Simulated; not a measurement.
# Br2O2Sc2, PBEsol: a self-consistent calculation at fixed positions

Program: an electronic-structure code (development build), plane waves with its own PAW datasets. The cell is disordered. It was generated, and needn't be a real material.

## Input

Lengths are in Å, energies in eV and positions fractional. Keys for the starting density, mixing and convergence are left out.

```yaml
crystal:
  lattice:
    - [5.932681, -0.013865, 0.290877]
    - [-0.408859, 5.313894, -0.029884]
    - [-0.914623, 0.376598, 4.241814]
  atoms:
    - { symbol: Br, position: [0.686404, 0.127979, 0.440133] }
    - { symbol: Br, position: [0.48606, 0.888483, 0.920742] }
    - { symbol: O, position: [0.493519, 0.471429, 0.160295] }
    - { symbol: O, position: [0.415747, 0.559928, 0.571528] }
    - { symbol: Sc, position: [0.947786, 0.650277, 0.461002] }
    - { symbol: Sc, position: [0.090554, 0.190498, 0.038862] }
kpoints:
  mp_grid: { grid: [3, 4, 4], shift: [0.0, 0.5, 0.0] }
magnetization:
  spin_polarized: false
scf:
  occupations: { method: fermi_dirac, width: 0.1326 }
  lower_state_search: "off"
hamiltonian:
  pseudopotentials: { kind: paw }
  xc: pbesol
basis:
  ecutwfc: 420
```

## Result

- Free energy: -10810.8431 eV per cell, -1801.8072 eV per atom (its zero depends on the PAW datasets)
- Energy extrapolated to zero smearing: -10810.6437 eV per cell
- Valence electrons: 48
- k-points at the start of the run: 24
- Spin: not polarised

Electrons near each atom are the smooth valence density's integral over a sphere (radii in Å: Br 1.40, O 0.95, Sc 1.40). The spheres may overlap, only waves up to 11 Å⁻¹ are summed, and the values aren't ionic charges.

| Atom | Electrons |
|---|---|
| Br 1 | 6.02 |
| Br 2 | 5.98 |
| O 3 | 5.30 |
| O 4 | 5.26 |
| Sc 5 | 9.18 |
| Sc 6 | 9.19 |

Long-wave Fourier components of the smooth valence density, as the integral over the cell of the density times exp(-iG·r), in electrons:

| h k l | d, Å | Re | Im |
|---|---|---|---|
| 1 0 0 | 5.849 | -1.86 | -0.45 |
| 0 1 0 | 5.293 | -4.87 | -0.37 |
| 0 0 1 | 4.282 | -2.04 | -5.40 |
| 1 -1 0 | 4.058 | 4.62 | 4.46 |
| 1 1 0 | 3.804 | 1.16 | -0.22 |
| 1 0 -1 | 3.744 | -3.52 | -5.39 |
| 0 1 1 | 3.478 | 4.37 | -6.65 |
| 1 -1 -1 | 3.239 | 10.5 | 10.2 |
| 1 0 1 | 3.224 | 0.54 | -8.37 |
| 0 1 -1 | 3.198 | 10.8 | -11.7 |
| 2 0 0 | 2.924 | 14.6 | 0.97 |
| 1 1 -1 | 2.902 | -2.22 | -11.5 |
| 1 1 1 | 2.789 | 1.06 | -14.0 |
| 1 -1 1 | 2.719 | 3.78 | 2.51 |

This state isn't known to be the ground state.
